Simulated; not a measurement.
# Na2Ge2Au2, PBE0: a self-consistent calculation at fixed positions

Program: an electronic-structure code (development build), plane waves with its own PAW datasets. The cell is strained, with displaced atoms. It was generated, and needn't be a real material.

## Input

Lengths are in Å, energies in eV and positions fractional. Keys for the starting density, mixing and convergence are left out.

```yaml
crystal:
  lattice:
    - [-2.234119, 3.593478, 3.765176]
    - [4.418746, 0.011167, -0.039793]
    - [2.252397, 3.636772, -3.796053]
  atoms:
    - { symbol: Na, position: [0.601995, 0.615496, 0.417123] }
    - { symbol: Na, position: [0.218301, 0.713547, 0.799734] }
    - { symbol: Ge, position: [0.666942, 0.31666, 0.04947] }
    - { symbol: Ge, position: [0.996725, 0.339814, 0.354402] }
    - { symbol: Au, position: [0.22511, 0.04774, 0.18063] }
    - { symbol: Au, position: [0.805566, 0.988119, 0.81968] }
kpoints:
  mp_grid: { grid: [2, 3, 2], shift: [0, 0, 0] }
magnetization:
  spin_polarized: false
scf:
  occupations: { method: fermi_dirac }
hamiltonian:
  pseudopotentials: { kind: paw }
  xc: pbe0
basis:
  ecutwfc: 420
```

## Result

The hybrid ran on the mesh above. Its free energy and density were then corrected to a 4×5×4 mesh, by adding the change that a PBE run showed between the two meshes.

- Free energy: -37865.0898 eV per cell, -6310.8483 eV per atom (its zero depends on the PAW datasets)
- Valence electrons: 84
- k-points at the start of the run: 8
- Spin: not polarised

Electrons near each atom are the smooth valence density's integral over a sphere (radii in Å: Na 1.40, Ge 1.40, Au 1.40). The spheres may overlap, only waves up to 11 Å⁻¹ are summed, and the values aren't ionic charges.

| Atom | Electrons |
|---|---|
| Na 1 | 8.33 |
| Na 2 | 8.34 |
| Ge 3 | 13.17 |
| Ge 4 | 13.01 |
| Au 5 | 17.98 |
| Au 6 | 17.93 |

Long-wave Fourier components of the smooth valence density, as its integral over the cell times exp(-iG·r), in electrons:

| h k l | d, Å | Re | Im |
|---|---|---|---|
| 0 0 1 | 5.234 | 13.3 | -9.77 |
| 1 0 0 | 5.190 | 9.29 | 6.97 |
| 1 -1 -1 | 3.840 | 12.5 | -10.2 |
| 0 1 0 | 3.780 | 9.85 | -10.3 |
| 0 1 1 | 3.778 | -4.31 | 0.47 |
| 1 -1 0 | 3.762 | -0.62 | 1.33 |
| 1 0 -1 | 3.760 | 8.88 | 2.91 |
| 1 0 1 | 3.615 | -15.2 | 2.23 |
| 1 -1 -2 | 2.692 | 26.2 | -7.61 |
| 2 -1 -1 | 2.674 | 19.9 | -9.81 |
| 0 1 -1 | 2.645 | 27.3 | -12.1 |
| 0 1 2 | 2.643 | -23.5 | -13.1 |
| 1 1 0 | 2.639 | 12.5 | -10.5 |
| 2 -1 0 | 2.621 | -18.3 | 17.0 |

This state isn't known to be the ground state.
